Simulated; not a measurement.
# Cs2Cl6Cu4, a composed functional: a self-consistent calculation at fixed positions

Program: an electronic-structure code (development build), plane waves with its own PAW datasets. The cell is a crystal's, with a point defect. It was generated, and needn't be a real material.

## Input

Lengths are in Å, energies in eV and positions fractional. Keys for the starting density, mixing and convergence are left out.

```yaml
crystal:
  lattice:
    - [4.970627, 6.196474, 0.054285]
    - [4.807352, -6.06601, -0.017148]
    - [-0.021874, -0.033619, -5.685024]
  atoms:
    - { symbol: Cs, position: [0.660531, 0.32724, 0.775206] }
    - { symbol: Cs, position: [0.288272, 0.686628, 0.207107] }
    - { symbol: Cl, position: [0.851198, 0.843363, 0.006147] }
    - { symbol: Cu, position: [0.16834, 0.177502, 0.466716] }
    - { symbol: Cu, position: [0.114673, 0.144356, 0.035837] }
    - { symbol: Cu, position: [0.832703, 0.829259, 0.463818] }
    - { symbol: Cl, position: [0.125529, 0.880346, 0.745205] }
    - { symbol: Cl, position: [0.871307, 0.089573, 0.23268] }
    - { symbol: Cu, position: [0.583822, 0.827568, 0.75653] }
    - { symbol: Cl, position: [0.420194, 0.185139, 0.264292] }
    - { symbol: Cl, position: [0.804388, 0.60379, 0.245705] }
    - { symbol: Cl, position: [0.172023, 0.412651, 0.77346] }
kpoints:
  mp_grid: { grid: [3, 3, 3], shift: [0.0, 0.0, 0.0] }
magnetization:
  spin_polarized: false
scf:
  occupations: { method: fermi_dirac, width: 0.0338 }
  lower_state_search: "off"
hamiltonian:
  pseudopotentials: { kind: paw }
  xc: { exchange: r2scan, correlation: pbe }
basis:
  ecutwfc: 500
```

## Result

- Free energy: -44399.2049 eV per cell, -3699.9337 eV per atom (its zero depends on the PAW datasets)
- Energy extrapolated to zero smearing: -44399.1841 eV per cell
- Valence electrons: 136
- k-points at the start of the run: 14
- Spin: not polarised

Electrons near each atom are the smooth valence density's integral over a sphere (radii in Å: Cs 1.40, Cl 1.28, Cu 1.40). The spheres may overlap, only waves up to 11 Å⁻¹ are summed, and the values aren't ionic charges.

| Atom | Electrons |
|---|---|
| Cs 1 | 6.69 |
| Cs 2 | 6.69 |
| Cl 3 | 6.41 |
| Cu 4 | 18.24 |
| Cu 5 | 18.36 |
| Cu 6 | 18.49 |
| Cl 7 | 6.22 |
| Cl 8 | 6.39 |
| Cu 9 | 18.04 |
| Cl 10 | 6.24 |
| Cl 11 | 6.39 |
| Cl 12 | 6.24 |

Long-wave Fourier components of the smooth valence density, as its integral over the cell times exp(-iG·r), in electrons:

| h k l | d, Å | Re | Im |
|---|---|---|---|
| 1 0 0 | 7.744 | 22.4 | -1.35 |
| 0 1 0 | 7.546 | 35.4 | 2.52 |
| 1 -1 0 | 6.129 | 54.6 | 13.5 |
| 0 0 1 | 5.685 | -7.01 | 0.11 |
| 1 1 0 | 4.888 | -27.5 | -14.8 |
| 1 0 -1 | 4.612 | 4.38 | 10.4 |
| 1 0 1 | 4.554 | -6.35 | -23.6 |
| 0 1 1 | 4.543 | -16.7 | -8.48 |
| 0 1 -1 | 4.537 | 10.1 | -6.00 |
| 1 -1 -1 | 4.192 | 0.83 | 16.0 |
| 1 -1 1 | 4.144 | -25.8 | -6.65 |
| 2 0 0 | 3.872 | -17.8 | -24.3 |
| 2 -1 0 | 3.806 | 32.8 | -8.65 |
| 0 2 0 | 3.773 | -35.9 | 0.02 |

This state isn't known to be the ground state.
